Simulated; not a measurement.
# In4Au2Ca2, PBE: a self-consistent calculation at fixed positions

Program: an electronic-structure code (development build), plane waves with its own PAW datasets. The cell is strained, with displaced atoms. It was generated, and needn't be a real material.

## Input

Lengths are in Å, energies in eV and positions fractional. Keys for the starting density, mixing and convergence are left out.

```yaml
crystal:
  lattice:
    - [4.420685, -0.004191, -0.007536]
    - [2.215278, -5.195152, -0.013521]
    - [0.012545, -0.013787, -7.337351]
  atoms:
    - { symbol: In, position: [0.369756, 0.247313, 0.967553] }
    - { symbol: In, position: [0.602193, 0.756021, 0.445279] }
    - { symbol: In, position: [0.620331, 0.727026, 0.043759] }
    - { symbol: In, position: [0.371829, 0.258001, 0.550143] }
    - { symbol: Au, position: [0.807914, 0.434461, 0.762909] }
    - { symbol: Au, position: [0.185309, 0.561907, 0.262129] }
    - { symbol: Ca, position: [0.053504, 0.800654, 0.732093] }
    - { symbol: Ca, position: [0.878964, 0.174526, 0.236487] }
kpoints:
  mp_grid: { grid: [5, 4, 3], shift: [0.0, 0.0, 0.5] }
magnetization:
  spin_polarized: false
scf:
  occupations: { method: cold, width: 0.2969 }
  lower_state_search: "off"
hamiltonian:
  pseudopotentials: { kind: paw }
  xc: pbe
basis:
  ecutwfc: 420
```

## Result

- Free energy: -52326.3527 eV per cell, -6540.7941 eV per atom (its zero depends on the PAW datasets)
- Energy extrapolated to zero smearing: -52326.3557 eV per cell
- Valence electrons: 110
- k-points at the start of the run: 31
- Spin: not polarised

Electrons near each atom are the smooth valence density's integral over a sphere (radii in Å: In 1.40, Au 1.40, Ca 1.40). The spheres may overlap, only waves up to 11 Å⁻¹ are summed, and the values aren't ionic charges.

| Atom | Electrons |
|---|---|
| In 1 | 11.67 |
| In 2 | 11.67 |
| In 3 | 11.70 |
| In 4 | 11.67 |
| Au 5 | 18.06 |
| Au 6 | 18.07 |
| Ca 7 | 8.60 |
| Ca 8 | 8.58 |

Long-wave Fourier components of the smooth valence density, as its integral over the cell times exp(-iG·r), in electrons:

| h k l | d, Å | Re | Im |
|---|---|---|---|
| 0 0 1 | 7.337 | 0.42 | -1.15 |
| 0 1 0 | 5.193 | -24.9 | 0.04 |
| 0 1 1 | 4.246 | 8.06 | -3.18 |
| 0 1 -1 | 4.231 | -10.2 | -1.64 |
| 1 1 0 | 4.070 | -13.6 | 1.41 |
| 1 0 0 | 4.065 | -4.90 | 1.19 |
| 0 0 2 | 3.669 | -10.1 | 0.97 |
| 1 1 1 | 3.566 | 12.1 | -4.91 |
| 1 0 1 | 3.558 | -11.6 | 5.01 |
| 1 0 -1 | 3.553 | 11.7 | 1.29 |
| 1 1 -1 | 3.552 | -12.4 | -2.39 |
| 0 1 2 | 3.002 | 14.3 | -4.05 |
| 0 1 -2 | 2.991 | 18.1 | 2.31 |
| 1 1 2 | 2.731 | -21.1 | -4.37 |

This state isn't known to be the ground state.
